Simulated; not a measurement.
# O8Al6Sr2, r2SCAN: a self-consistent calculation at fixed positions

Program: an electronic-structure code (development build), plane waves with its own PAW datasets. The cell is a known structure type with other elements put in, then strained and with its atoms displaced. It was generated, and needn't be a real material.

## Input

Lengths are in Å, energies in eV and positions fractional. Keys for the starting density, mixing and convergence are left out.

```yaml
crystal:
  lattice:
    - [5.040459, -0.009993, -0.020152]
    - [-2.528884, 4.348469, 0.027176]
    - [-0.039154, 0.038365, 9.782041]
  atoms:
    - { symbol: O, position: [0.671791, 0.335391, 0.246443] }
    - { symbol: O, position: [0.312056, 0.637684, 0.746497] }
    - { symbol: Al, position: [0.005763, 0.001964, 0.998398] }
    - { symbol: Al, position: [0.000209, 0.004044, 0.495729] }
    - { symbol: O, position: [0.672216, 0.991803, 0.998485] }
    - { symbol: O, position: [0.349907, 0.331359, 0.488362] }
    - { symbol: O, position: [0.008447, 0.660667, 0.003865] }
    - { symbol: O, position: [0.676085, 0.007696, 0.49639] }
    - { symbol: O, position: [0.336845, 0.348463, 0.001455] }
    - { symbol: O, position: [0.006942, 0.665102, 0.490436] }
    - { symbol: Sr, position: [0.326732, 0.666592, 0.253666] }
    - { symbol: Sr, position: [0.662735, 0.335367, 0.751183] }
    - { symbol: Al, position: [0.353767, 0.678481, 0.5692] }
    - { symbol: Al, position: [0.328177, 0.653956, 0.919807] }
    - { symbol: Al, position: [0.652108, 0.313614, 0.070463] }
    - { symbol: Al, position: [0.666679, 0.33769, 0.422785] }
kpoints:
  mp_grid: { grid: [4, 4, 2], shift: [0.0, 0.0, 0.0] }
magnetization:
  spin_polarized: false
scf:
  occupations: { method: gaussian, width: 0.1092 }
  lower_state_search: "off"
hamiltonian:
  pseudopotentials: { kind: paw }
  xc: r2scan
basis:
  ecutwfc: 500
```

## Result

- Free energy: -14914.8837 eV per cell, -932.1802 eV per atom (its zero depends on the PAW datasets)
- Energy extrapolated to zero smearing: -14914.8613 eV per cell
- Valence electrons: 86
- k-points at the start of the run: 20
- Spin: not polarised

Electrons near each atom are the smooth valence density's integral over a sphere (radii in Å: O 0.95, Al 1.40, Sr 1.40). The spheres may overlap, only waves up to 11 Å⁻¹ are summed, and the values aren't ionic charges.

| Atom | Electrons |
|---|---|
| O 1 | 5.88 |
| O 2 | 5.87 |
| Al 3 | 4.54 |
| Al 4 | 4.59 |
| O 5 | 5.95 |
| O 6 | 5.97 |
| O 7 | 5.92 |
| O 8 | 5.99 |
| O 9 | 5.99 |
| O 10 | 5.94 |
| Sr 11 | 8.07 |
| Sr 12 | 8.08 |
| Al 13 | 3.79 |
| Al 14 | 4.24 |
| Al 15 | 3.97 |
| Al 16 | 4.45 |

Long-wave Fourier components of the smooth valence density, as its integral over the cell times exp(-iG·r), in electrons:

| h k l | d, Å | Re | Im |
|---|---|---|---|
| 0 0 1 | 9.782 | -0.13 | -1.05 |
| 0 0 2 | 4.891 | 13.3 | 1.67 |
| 1 -1 0 | 4.367 | -11.2 | 0.29 |
| 1 0 0 | 4.352 | -10.6 | -0.40 |
| 0 1 0 | 4.343 | -12.6 | -0.41 |
| 1 -1 -1 | 4.004 | 0.65 | 0.16 |
| 0 1 1 | 3.981 | -0.11 | -0.26 |
| 1 0 -1 | 3.981 | 0.27 | -0.15 |
| 1 0 1 | 3.972 | 0.38 | -0.24 |
| 1 -1 1 | 3.972 | -0.35 | 1.45 |
| 0 1 -1 | 3.958 | -0.86 | 0.65 |
| 1 -1 -2 | 3.275 | 9.85 | 0.15 |
| 0 0 3 | 3.260 | 0.39 | -2.47 |
| 0 1 2 | 3.260 | 10.6 | 0.33 |

This state isn't known to be the ground state.
